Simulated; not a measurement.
# Nb2C2, PBE +U: a self-consistent calculation at fixed positions

Program: an electronic-structure code (development build), plane waves with its own PAW datasets. The cell is a known structure type with other elements put in, at an estimated volume. It was generated, and needn't be a real material.

## Input

Lengths are in Å, energies in eV and positions fractional. Keys for the starting density, mixing and convergence are left out.

```yaml
crystal:
  lattice:
    - [3.0836406, 0.0, 0.0]
    - [-1.5418198, 2.67051253, 0.0]
    - [0.0, 0.0, 5.0176625]
  atoms:
    - { symbol: Nb, position: [0.3333, 0.6667, 0.0] }
    - { symbol: Nb, position: [0.6666, 0.3333, 0.5] }
    - { symbol: C, position: [0.3333, 0.6667, 0.375] }
    - { symbol: C, position: [0.6666, 0.3333, 0.875] }
kpoints:
  mp_grid: { grid: [7, 7, 4], shift: [0.0, 0.0, 0.5] }
magnetization:
  spin_polarized: true
  magnetic_field: -6.0
scf:
  occupations: { method: fermi_dirac }
hamiltonian:
  pseudopotentials: { kind: paw }
  xc: pbe
  hubbard:
    projectors: all-electron-ortho-atomic
    sites: [{ species: Nb, l: d, u_eff: 2.88 }]
basis:
  ecutwfc: 420
```

## Result

- Free energy: -9595.1763 eV per cell, -2398.7941 eV per atom (its zero depends on the PAW datasets)
- Energy extrapolated to zero smearing: -9595.1380 eV per cell
- Valence electrons: 34
- k-points at the start of the run: 32
- Spin: collinear, with every site's spin moment under 0.01 μB

Electrons near each atom are the smooth valence density's integral over a sphere (radii in Å: Nb 1.40, C 1.06). The spheres may overlap, only waves up to 11 Å⁻¹ are summed, and the values aren't ionic charges.

| Atom | Electrons |
|---|---|
| Nb 1 | 12.87 |
| Nb 2 | 12.87 |
| C 3 | 4.78 |
| C 4 | 4.78 |

Long-wave Fourier components of the smooth valence density, as its integral over the cell times exp(-iG·r), in electrons:

| h k l | d, Å | Re | Im |
|---|---|---|---|
| 0 1 0 | 2.671 | -8.20 | 0.00 |
| 1 0 0 | 2.671 | -8.21 | 0.00 |
| 1 -1 0 | 2.671 | -8.21 | 0.00 |
| 0 0 2 | 2.509 | 11.0 | 4.13 |
| 0 1 1 | 2.357 | 2.28 | 6.40 |
| 0 1 -1 | 2.357 | -2.28 | 6.40 |
| 1 0 1 | 2.357 | -2.28 | -6.40 |
| 1 0 -1 | 2.357 | 2.29 | -6.40 |
| 1 -1 1 | 2.357 | 2.28 | 6.40 |
| 1 -1 -1 | 2.357 | -2.29 | 6.40 |
| 0 1 2 | 1.829 | -3.14 | -1.06 |
| 0 1 -2 | 1.829 | -3.14 | 1.06 |
| 1 0 2 | 1.829 | -3.14 | -1.06 |
| 1 0 -2 | 1.829 | -3.14 | 1.06 |

This state isn't known to be the ground state.
